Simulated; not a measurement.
# Os2Li2, r2SCAN: a self-consistent calculation at fixed positions

Program: an electronic-structure code (development build), plane waves with its own PAW datasets. The cell is a known structure type with other elements put in, at an estimated volume. It was generated, and needn't be a real material.

## Input

Lengths are in Å, energies in eV and positions fractional. Keys for the starting density, mixing and convergence are left out.

```yaml
crystal:
  lattice:
    - [2.06637173, 1.19301765, 1.70934209]
    - [-4.13274345, 2.3860353, 3.41868419]
    - [0.0, -2.38604419, 1.70934209]
  atoms:
    - { symbol: Os, position: [0.0, 0.0, 0.0], spin: 2.0 }
    - { symbol: Os, position: [0.0, 0.5, 0.0], spin: 2.0 }
    - { symbol: Li, position: [0.5, 0.25, 0.5] }
    - { symbol: Li, position: [0.5, 0.75, 0.5] }
kpoints:
  mp_grid: { grid: [6, 3, 6], shift: [0.0, 0.0, 0.0] }
magnetization:
  spin_polarized: true
scf:
  occupations: { method: tetrahedron }
hamiltonian:
  pseudopotentials: { kind: paw }
  xc: r2scan
basis:
  ecutwfc: 500
```

## Result

- Free energy: -23202.0963 eV per cell, -5800.5241 eV per atom (its zero depends on the PAW datasets)
- Valence electrons: 38
- k-points at the start of the run: 34
- Spin: collinear
- Total spin moment of the cell: about 3.2 μB

Electrons near each atom are the smooth valence density's integral over a sphere (radii in Å: Os 1.40, Li 1.40). The spheres may overlap, only waves up to 11 Å⁻¹ are summed, and the values aren't ionic charges. The spin moments are the program's own, from other spheres that don't overlap.

| Atom | Electrons | Spin moment, μB |
|---|---|---|
| Os 1 | 14.68 | 1.37 |
| Os 2 | 14.68 | 1.37 |
| Li 3 | 3.78 | 0.00 |
| Li 4 | 3.78 | 0.00 |

Long-wave Fourier components of the smooth valence density, as its integral over the cell times exp(-iG·r), in electrons:

| h k l | d, Å | Re | Im |
|---|---|---|---|
| 1 0 0 | 2.935 | 13.9 | 0.00 |
| 0 0 1 | 2.935 | 13.9 | 0.00 |
| 0 2 0 | 2.935 | 13.9 | 0.00 |
| 1 0 1 | 2.084 | 14.0 | 0.00 |
| 0 2 1 | 2.084 | 14.0 | 0.00 |
| 1 2 0 | 2.084 | 14.0 | 0.00 |
| 1 0 -1 | 2.066 | 13.8 | 0.00 |
| 1 -2 0 | 2.066 | 13.8 | 0.00 |
| 0 2 -1 | 2.066 | 13.8 | 0.00 |
| 1 2 1 | 1.709 | 4.66 | 0.00 |
| 1 -2 1 | 1.690 | 4.48 | 0.00 |
| 1 -2 -1 | 1.690 | 4.48 | 0.00 |
| 1 2 -1 | 1.690 | 4.48 | 0.00 |
| 2 0 0 | 1.468 | 7.38 | 0.00 |

This state isn't known to be the ground state.
